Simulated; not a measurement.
# InNSc2Yb, r2SCAN: a self-consistent calculation at fixed positions

Program: an electronic-structure code (development build), plane waves with its own PAW datasets. The cell is a crystal's, with a point defect. It was generated, and needn't be a real material.

## Input

Lengths are in Å, energies in eV and positions fractional. Keys for the starting density, mixing and convergence are left out.

```yaml
crystal:
  lattice:
    - [4.431564, 0.058341, 0.076914]
    - [0.058341, 4.771519, 0.048811]
    - [0.076914, 0.048811, 4.487895]
  atoms:
    - { symbol: In, position: [0.999754, 0.006722, 0.987818] }
    - { symbol: "N", position: [0.503799, 0.490111, 0.501764] }
    - { symbol: Sc, position: [0.491923, 0.507939, 0.993212] }
    - { symbol: Sc, position: [0.005972, 0.503044, 0.512983] }
    - { symbol: Yb, position: [0.507796, 0.998338, 0.491318] }
kpoints:
  mp_grid: { grid: [4, 4, 4], shift: [0.0, 0.5, 0.0] }
magnetization:
  spin_polarized: false
scf:
  occupations: { method: fermi_dirac, width: 0.0491 }
  lower_state_search: standard
hamiltonian:
  pseudopotentials: { kind: paw }
  xc: r2scan
basis:
  ecutwfc: 500
```

## Result

- Free energy: -24089.4716 eV per cell, -4817.8943 eV per atom (its zero depends on the PAW datasets)
- Energy extrapolated to zero smearing: -24089.4564 eV per cell
- Valence electrons: 64
- k-points at the start of the run: 32
- Spin: not polarised

Electrons near each atom are the smooth valence density's integral over a sphere (radii in Å: In 1.40, N 1.02, Sc 1.40, Yb 1.40). The spheres may overlap, only waves up to 11 Å⁻¹ are summed, and the values aren't ionic charges.

| Atom | Electrons |
|---|---|
| In 1 | 11.66 |
| N 2 | 4.94 |
| Sc 3 | 9.61 |
| Sc 4 | 9.64 |
| Yb 5 | 22.20 |

Long-wave Fourier components of the smooth valence density, as its integral over the cell times exp(-iG·r), in electrons:

| h k l | d, Å | Re | Im |
|---|---|---|---|
| 0 1 0 | 4.770 | 9.20 | 0.09 |
| 0 0 1 | 4.485 | -14.0 | 0.78 |
| 1 0 0 | 4.429 | -14.0 | 0.35 |
| 0 1 1 | 3.301 | -5.33 | -1.28 |
| 1 1 0 | 3.286 | -5.32 | 0.86 |
| 0 1 -1 | 3.235 | -5.38 | 1.10 |
| 1 0 1 | 3.206 | 15.6 | 0.76 |
| 1 -1 0 | 3.206 | -5.38 | 1.83 |
| 1 0 -1 | 3.099 | 15.1 | -2.68 |
| 1 1 1 | 2.702 | 30.4 | -0.13 |
| 1 -1 1 | 2.622 | 29.5 | 1.26 |
| 1 1 -1 | 2.603 | 29.4 | -2.41 |
| 1 -1 -1 | 2.595 | 29.3 | -1.03 |
| 0 2 0 | 2.385 | 32.8 | -0.54 |

This state isn't known to be the ground state.
